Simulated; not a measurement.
# F6FeNb, PBE +U: a self-consistent calculation at fixed positions

Program: an electronic-structure code (development build), plane waves with its own PAW datasets. The cell matches entry 1000243 of the Crystallography Open Database, at 0.968 times its volume per atom.

## Input

Lengths are in Å, energies in eV and positions fractional. Keys for the starting density, mixing and convergence are left out.

```yaml
crystal:
  lattice:
    - [2.68072346, 1.54771829, 4.63991037]
    - [-2.68072346, 1.54771829, 4.63991037]
    - [0.0, -3.09543658, 4.63991037]
  atoms:
    - { symbol: F, position: [0.3454, 0.1687, 0.7457] }
    - { symbol: F, position: [0.7457, 0.3454, 0.1687] }
    - { symbol: F, position: [0.1687, 0.7457, 0.3454] }
    - { symbol: F, position: [0.6546, 0.8313, 0.2543] }
    - { symbol: F, position: [0.2543, 0.6546, 0.8313] }
    - { symbol: F, position: [0.8313, 0.2543, 0.6546] }
    - { symbol: Fe, position: [0.0, 0.0, 0.0] }
    - { symbol: Nb, position: [0.5, 0.5, 0.5] }
kpoints:
  mp_grid: { grid: [4, 4, 4], shift: [0.0, 0.0, 0.0] }
magnetization:
  spin_polarized: true
scf:
  occupations: { method: fermi_dirac, width: 0.029 }
hamiltonian:
  pseudopotentials: { kind: paw }
  xc: pbe
  hubbard:
    projectors: all-electron-ortho-atomic
    sites: [{ species: Fe, l: d, u_eff: 3.52 }]
basis:
  ecutwfc: 420
```

## Result

- Free energy: -13886.1303 eV per cell, -1735.7663 eV per atom (its zero depends on the PAW datasets)
- Energy extrapolated to zero smearing: -13886.1235 eV per cell
- Valence electrons: 71
- k-points at the start of the run: 36 (the crystal's symmetry wasn't imposed)
- Spin: collinear
- Total spin moment of the cell: about 3.0 μB

Electrons near each atom are the smooth valence density's integral over a sphere (radii in Å: F 0.96, Fe 1.40, Nb 1.40). The spheres may overlap, only waves up to 11 Å⁻¹ are summed, and the values aren't ionic charges. The spin moments are the program's own, from other spheres that don't overlap.

| Atom | Electrons | Spin moment, μB |
|---|---|---|
| F 1 | 6.77 | 0.01 |
| F 2 | 6.77 | 0.01 |
| F 3 | 6.77 | 0.01 |
| F 4 | 6.77 | 0.01 |
| F 5 | 6.77 | 0.01 |
| F 6 | 6.77 | 0.01 |
| Fe 7 | 15.44 | 3.39 |
| Nb 8 | 12.18 | -0.42 |

Eigenvalues of the Hubbard occupation matrices (spin up; spin down):

- Fe 7 3d: 0.99 0.99 1.00 1.00 1.00; 0.05 0.06 0.07 0.12 0.98

Long-wave Fourier components of the smooth valence density, as its integral over the cell times exp(-iG·r), in electrons:

| h k l | d, Å | Re | Im |
|---|---|---|---|
| 1 1 1 | 4.640 | 1.76 | 0.00 |
| 0 0 1 | 4.405 | 2.90 | 0.00 |
| 0 1 0 | 4.405 | 2.87 | 0.00 |
| 1 0 0 | 4.405 | 2.91 | 0.00 |
| 1 1 0 | 3.862 | 29.3 | 0.00 |
| 0 1 1 | 3.862 | 29.4 | 0.00 |
| 1 0 1 | 3.862 | 29.4 | 0.00 |
| 1 1 2 | 2.785 | 9.75 | 0.00 |
| 1 2 1 | 2.785 | 9.80 | 0.00 |
| 2 1 1 | 2.785 | 9.76 | 0.00 |
| 0 1 -1 | 2.681 | 3.64 | 0.00 |
| 1 0 -1 | 2.681 | 3.57 | 0.00 |
| 1 -1 0 | 2.681 | 3.66 | 0.00 |
| 2 2 1 | 2.388 | 4.86 | 0.00 |

This state isn't known to be the ground state.
